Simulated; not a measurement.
# Bi2Tl2, r2SCAN: a self-consistent calculation at fixed positions

Program: an electronic-structure code (development build), plane waves with its own PAW datasets. The cell is a known structure type with other elements put in, then strained and with its atoms displaced. It was generated, and needn't be a real material.

## Input

Lengths are in Å, energies in eV and positions fractional. Keys for the starting density, mixing and convergence are left out.

```yaml
crystal:
  lattice:
    - [2.49405, 4.362966, -0.027199]
    - [-2.570665, 4.4072, -0.018477]
    - [-0.01406, -0.042514, 8.009682]
  atoms:
    - { symbol: Bi, position: [0.291028, 0.366559, 0.386538] }
    - { symbol: Bi, position: [0.68291, 0.716631, 0.876176] }
    - { symbol: Tl, position: [0.299176, 0.355344, 0.004683] }
    - { symbol: Tl, position: [0.599155, 0.718228, 0.514047] }
kpoints:
  mp_grid: { grid: [4, 4, 3], shift: [0.5, 0.5, 0.0] }
magnetization:
  spin_polarized: false
scf:
  occupations: { method: fermi_dirac }
  lower_state_search: "off"
hamiltonian:
  pseudopotentials: { kind: paw }
  xc: r2scan
basis:
  ecutwfc: 500
```

## Result

- Free energy: -47738.2311 eV per cell, -11934.5578 eV per atom (its zero depends on the PAW datasets)
- Energy extrapolated to zero smearing: -47738.2142 eV per cell
- Valence electrons: 56
- k-points at the start of the run: 24
- Spin: not polarised

Electrons near each atom are the smooth valence density's integral over a sphere (radii in Å: Bi 1.40, Tl 1.40). The spheres may overlap, only waves up to 11 Å⁻¹ are summed, and the values aren't ionic charges.

| Atom | Electrons |
|---|---|
| Bi 1 | 12.80 |
| Bi 2 | 12.84 |
| Tl 3 | 11.26 |
| Tl 4 | 11.26 |

Long-wave Fourier components of the smooth valence density, as its integral over the cell times exp(-iG·r), in electrons:

| h k l | d, Å | Re | Im |
|---|---|---|---|
| 0 0 1 | 8.009 | -0.55 | 1.33 |
| 0 1 0 | 4.419 | -17.2 | 4.36 |
| 1 1 0 | 4.384 | -23.8 | 1.87 |
| 1 0 0 | 4.353 | -17.6 | -3.99 |
| 0 0 2 | 4.005 | 19.2 | 18.2 |
| 0 1 -1 | 3.873 | 12.5 | -5.67 |
| 0 1 1 | 3.866 | -12.7 | 0.14 |
| 1 1 -1 | 3.863 | -13.3 | 6.76 |
| 1 0 -1 | 3.838 | 16.6 | 2.16 |
| 1 1 1 | 3.829 | 7.47 | 2.30 |
| 1 0 1 | 3.811 | -9.85 | -1.28 |
| 1 1 -2 | 2.973 | -4.72 | 10.1 |
| 0 1 -2 | 2.971 | -5.27 | 6.78 |
| 0 1 2 | 2.964 | -7.32 | -5.79 |

This state isn't known to be the ground state.
